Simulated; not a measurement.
# CaCd2Sb2, r2SCAN: a self-consistent calculation at fixed positions

Program: an electronic-structure code (development build), plane waves with its own PAW datasets. The cell is a known structure type with other elements put in, at an estimated volume. It was generated, and needn't be a real material.

## Input

Lengths are in Å, energies in eV and positions fractional. Keys for the starting density, mixing and convergence are left out.

```yaml
crystal:
  lattice:
    - [4.942459, 0.0, 0.0]
    - [-2.471229, 4.280297, 0.0]
    - [0.0, 0.0, 8.03945]
  atoms:
    - { symbol: Ca, position: [0.0, 0.0, 0.0] }
    - { symbol: Cd, position: [0.3333, 0.6667, 0.6315] }
    - { symbol: Cd, position: [0.6667, 0.3333, 0.3685] }
    - { symbol: Sb, position: [0.3333, 0.6667, 0.246] }
    - { symbol: Sb, position: [0.6667, 0.3333, 0.754] }
kpoints:
  mp_grid: { grid: [4, 4, 3], shift: [0.0, 0.0, 0.5] }
magnetization:
  spin_polarized: false
scf:
  occupations: { method: gaussian, width: 0.0302 }
  lower_state_search: "off"
hamiltonian:
  pseudopotentials: { kind: paw }
  xc: r2scan
basis:
  ecutwfc: 500
```

## Result

- Free energy: -31358.6906 eV per cell, -6271.7381 eV per atom (its zero depends on the PAW datasets)
- Energy extrapolated to zero smearing: -31358.6906 eV per cell
- Valence electrons: 80
- k-points at the start of the run: 17
- Spin: not polarised

Electrons near each atom are the smooth valence density's integral over a sphere (radii in Å: Ca 1.40, Cd 1.40, Sb 1.40). The spheres may overlap, only waves up to 11 Å⁻¹ are summed, and the values aren't ionic charges.

| Atom | Electrons |
|---|---|
| Ca 1 | 8.24 |
| Cd 2 | 18.58 |
| Cd 3 | 18.58 |
| Sb 4 | 13.12 |
| Sb 5 | 13.12 |

Long-wave Fourier components of the smooth valence density, as its integral over the cell times exp(-iG·r), in electrons:

| h k l | d, Å | Re | Im |
|---|---|---|---|
| 0 0 1 | 8.039 | -15.8 | 0.00 |
| 0 1 0 | 4.280 | -20.5 | 0.00 |
| 1 0 0 | 4.280 | -20.5 | 0.00 |
| 1 -1 0 | 4.280 | -20.5 | 0.00 |
| 0 0 2 | 4.020 | -17.7 | 0.00 |
| 0 1 1 | 3.778 | 15.3 | 0.00 |
| 0 1 -1 | 3.778 | 17.8 | 0.00 |
| 1 0 1 | 3.778 | 17.8 | 0.00 |
| 1 0 -1 | 3.778 | 15.3 | 0.00 |
| 1 -1 1 | 3.778 | 15.3 | 0.00 |
| 1 -1 -1 | 3.778 | 17.8 | 0.00 |
| 0 1 2 | 2.930 | 38.8 | 0.00 |
| 0 1 -2 | 2.930 | -8.40 | 0.00 |
| 1 0 2 | 2.930 | -8.40 | 0.00 |

This state isn't known to be the ground state.
